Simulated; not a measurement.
# Ga2CdS4, PBE: a self-consistent calculation at fixed positions

Program: an electronic-structure code (development build), plane waves with its own PAW datasets. The cell is strained, with displaced atoms. It was generated, and needn't be a real material.

## Input

Lengths are in Å, energies in eV and positions fractional. Keys for the starting density, mixing and convergence are left out.

```yaml
crystal:
  lattice:
    - [0.033365, 5.367491, -0.023505]
    - [5.636416, 0.033365, -0.010762]
    - [2.844612, 2.721661, -5.000571]
  atoms:
    - { symbol: Ga, position: [0.505416, 0.508612, 0.005109] }
    - { symbol: Ga, position: [0.744843, 0.241233, 0.507534] }
    - { symbol: Cd, position: [0.993627, 0.002741, 0.019476] }
    - { symbol: S, position: [0.365467, 0.414165, 0.733918] }
    - { symbol: S, position: [0.591256, 0.121227, 0.26514] }
    - { symbol: S, position: [0.856622, 0.888536, 0.72239] }
    - { symbol: S, position: [0.129723, 0.59755, 0.271819] }
kpoints:
  mp_grid: { grid: [4, 4, 4], shift: [0.5, 0.5, 0.5] }
magnetization:
  spin_polarized: false
scf:
  occupations: { method: fermi_dirac }
  lower_state_search: "off"
hamiltonian:
  pseudopotentials: { kind: paw }
  xc: pbe
basis:
  ecutwfc: 420
```

## Result

- Free energy: -19432.8891 eV per cell, -2776.1270 eV per atom (its zero depends on the PAW datasets)
- Energy extrapolated to zero smearing: -19432.8891 eV per cell
- Valence electrons: 70
- k-points at the start of the run: 32
- Spin: not polarised

Electrons near each atom are the smooth valence density's integral over a sphere (radii in Å: Ga 1.40, Cd 1.40, S 1.32). The spheres may overlap, only waves up to 11 Å⁻¹ are summed, and the values aren't ionic charges.

| Atom | Electrons |
|---|---|
| Ga 1 | 12.35 |
| Ga 2 | 12.39 |
| Cd 3 | 18.93 |
| S 4 | 5.36 |
| S 5 | 5.45 |
| S 6 | 5.52 |
| S 7 | 5.45 |

Long-wave Fourier components of the smooth valence density, as the integral over the cell of the density times exp(-iG·r), in electrons:

| h k l | d, Å | Re | Im |
|---|---|---|---|
| 0 0 1 | 4.983 | 14.5 | -1.90 |
| 0 1 1 | 4.914 | 4.61 | 9.13 |
| 0 1 0 | 4.898 | 5.67 | -10.6 |
| 1 0 1 | 4.742 | 4.49 | -11.1 |
| 1 0 0 | 4.709 | 4.59 | 11.1 |
| 1 1 1 | 3.910 | 15.3 | -3.06 |
| 1 -1 0 | 3.863 | 15.2 | 3.21 |
| 1 1 2 | 3.090 | 32.5 | -15.4 |
| 1 1 0 | 3.063 | 31.2 | 11.2 |
| 1 -1 1 | 3.059 | 30.4 | 8.82 |
| 1 -1 -1 | 3.048 | 32.8 | -7.60 |
| 0 1 2 | 2.867 | 4.22 | -11.4 |
| 0 1 -1 | 2.857 | 3.87 | 9.96 |
| 1 0 2 | 2.836 | 5.61 | 7.07 |

This state isn't known to be the ground state.
